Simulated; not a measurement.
# Rb2Tl6Mn2, r2SCAN: a self-consistent calculation at fixed positions

Program: an electronic-structure code (development build), plane waves with its own PAW datasets. The cell is a known structure type with other elements put in, at an estimated volume. It was generated, and needn't be a real material.

## Input

Lengths are in Å, energies in eV and positions fractional. Keys for the starting density, mixing and convergence are left out.

```yaml
crystal:
  lattice:
    - [3.698921, 6.406718, 0.0]
    - [-3.698921, 6.406718, 0.0]
    - [0.0, 0.0, 6.486744]
  atoms:
    - { symbol: Rb, position: [0.3333, 0.3334, 0.75] }
    - { symbol: Rb, position: [0.6666, 0.6667, 0.25] }
    - { symbol: Tl, position: [0.16, 0.16, 0.25] }
    - { symbol: Tl, position: [0.84, 0.32, 0.75] }
    - { symbol: Tl, position: [0.68, 0.16, 0.25] }
    - { symbol: Tl, position: [0.84, 0.84, 0.75] }
    - { symbol: Tl, position: [0.16, 0.68, 0.25] }
    - { symbol: Tl, position: [0.32, 0.84, 0.75] }
    - { symbol: Mn, position: [0.0, 0.0, 0.0] }
    - { symbol: Mn, position: [0.0, 0.0, 0.5] }
kpoints:
  mp_grid: { grid: [3, 3, 3], shift: [0.0, 0.0, 0.0] }
magnetization:
  spin_polarized: false
scf:
  occupations: { method: methfessel_paxton, width: 0.0524 }
  lower_state_search: "off"
hamiltonian:
  pseudopotentials: { kind: paw }
  xc: r2scan
basis:
  ecutwfc: 500
```

## Result

- Free energy: -83110.0320 eV per cell, -8311.0032 eV per atom (its zero depends on the PAW datasets)
- Energy extrapolated to zero smearing: -83110.0301 eV per cell
- Valence electrons: 126
- k-points at the start of the run: 8
- Spin: not polarised

Electrons near each atom are the smooth valence density's integral over a sphere (radii in Å: Rb 1.40, Tl 1.40, Mn 1.40). The spheres may overlap, only waves up to 11 Å⁻¹ are summed, and the values aren't ionic charges.

| Atom | Electrons |
|---|---|
| Rb 1 | 7.47 |
| Rb 2 | 7.47 |
| Tl 3 | 11.35 |
| Tl 4 | 11.35 |
| Tl 5 | 11.35 |
| Tl 6 | 11.35 |
| Tl 7 | 11.35 |
| Tl 8 | 11.35 |
| Mn 9 | 14.58 |
| Mn 10 | 14.58 |

Long-wave Fourier components of the smooth valence density, as its integral over the cell times exp(-iG·r), in electrons:

| h k l | d, Å | Re | Im |
|---|---|---|---|
| 0 1 0 | 6.407 | 34.6 | 0.00 |
| 1 0 0 | 6.407 | 34.6 | 0.00 |
| 1 1 0 | 6.407 | 34.6 | 0.00 |
| 0 1 1 | 4.558 | -4.67 | 0.00 |
| 0 1 -1 | 4.558 | 4.67 | 0.00 |
| 1 0 1 | 4.558 | -4.67 | 0.00 |
| 1 0 -1 | 4.558 | 4.67 | 0.00 |
| 1 1 1 | 4.558 | 4.67 | 0.00 |
| 1 1 -1 | 4.558 | -4.67 | 0.00 |
| 1 -1 0 | 3.699 | 17.3 | 0.01 |
| 1 2 0 | 3.699 | 17.3 | 0.00 |
| 2 1 0 | 3.699 | 17.3 | 0.00 |
| 0 0 2 | 3.243 | -31.8 | 0.00 |
| 0 2 0 | 3.203 | -5.06 | 0.00 |

This state isn't known to be the ground state.
